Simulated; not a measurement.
# Sn2Lu2Ag2, a composed functional: a self-consistent calculation at fixed positions

Program: an electronic-structure code (development build), plane waves with its own PAW datasets. The cell matches entry 7209347 of the Crystallography Open Database, at 0.972 times its volume per atom.

## Input

Lengths are in Å, energies in eV and positions fractional. Keys for the starting density, mixing and convergence are left out.

```yaml
crystal:
  lattice:
    - [4.59054, 0.0, 0.0]
    - [-2.29527, 3.975527, 0.0]
    - [0.0, 0.0, 7.16263]
  atoms:
    - { symbol: Sn, position: [0.3333, 0.6667, 0.279] }
    - { symbol: Sn, position: [0.6666, 0.3333, 0.779] }
    - { symbol: Lu, position: [0.0, 0.0, 0.0] }
    - { symbol: Lu, position: [0.0, 0.0, 0.5] }
    - { symbol: Ag, position: [0.3333, 0.6667, 0.685] }
    - { symbol: Ag, position: [0.6666, 0.3333, 0.185] }
kpoints:
  mp_grid: { grid: [5, 5, 3], shift: [0.0, 0.0, 0.0] }
magnetization:
  spin_polarized: false
scf:
  occupations: { method: tetrahedron }
  lower_state_search: "off"
hamiltonian:
  pseudopotentials: { kind: paw }
  xc: { exchange: b88, correlation: pbe }
basis:
  ecutwfc: 420
```

## Result

- Free energy: -56843.2624 eV per cell, -9473.8771 eV per atom (its zero depends on the PAW datasets)
- Valence electrons: 116
- k-points at the start of the run: 24
- Spin: not polarised

Electrons near each atom are the smooth valence density's integral over a sphere (radii in Å: Sn 1.40, Lu 1.40, Ag 1.40). The spheres may overlap, only waves up to 11 Å⁻¹ are summed, and the values aren't ionic charges.

| Atom | Electrons |
|---|---|
| Sn 1 | 12.49 |
| Sn 2 | 12.49 |
| Lu 3 | 22.87 |
| Lu 4 | 22.87 |
| Ag 5 | 18.29 |
| Ag 6 | 18.29 |

Long-wave Fourier components of the smooth valence density, as its integral over the cell times exp(-iG·r), in electrons:

| h k l | d, Å | Re | Im |
|---|---|---|---|
| 0 1 0 | 3.975 | 14.4 | 0.00 |
| 1 0 0 | 3.975 | 14.4 | -0.01 |
| 1 -1 0 | 3.975 | 14.4 | -0.01 |
| 0 0 2 | 3.581 | 0.69 | -13.9 |
| 0 1 1 | 3.476 | -6.40 | -12.5 |
| 0 1 -1 | 3.476 | 6.40 | -12.5 |
| 1 0 1 | 3.476 | 6.40 | 12.5 |
| 1 0 -1 | 3.476 | -6.41 | 12.5 |
| 1 -1 1 | 3.476 | -6.40 | -12.5 |
| 1 -1 -1 | 3.476 | 6.41 | -12.5 |
| 0 1 2 | 2.661 | 46.4 | 5.71 |
| 0 1 -2 | 2.661 | 46.4 | -5.71 |
| 1 0 2 | 2.661 | 46.4 | 5.72 |
| 1 0 -2 | 2.661 | 46.4 | -5.71 |

This state isn't known to be the ground state.
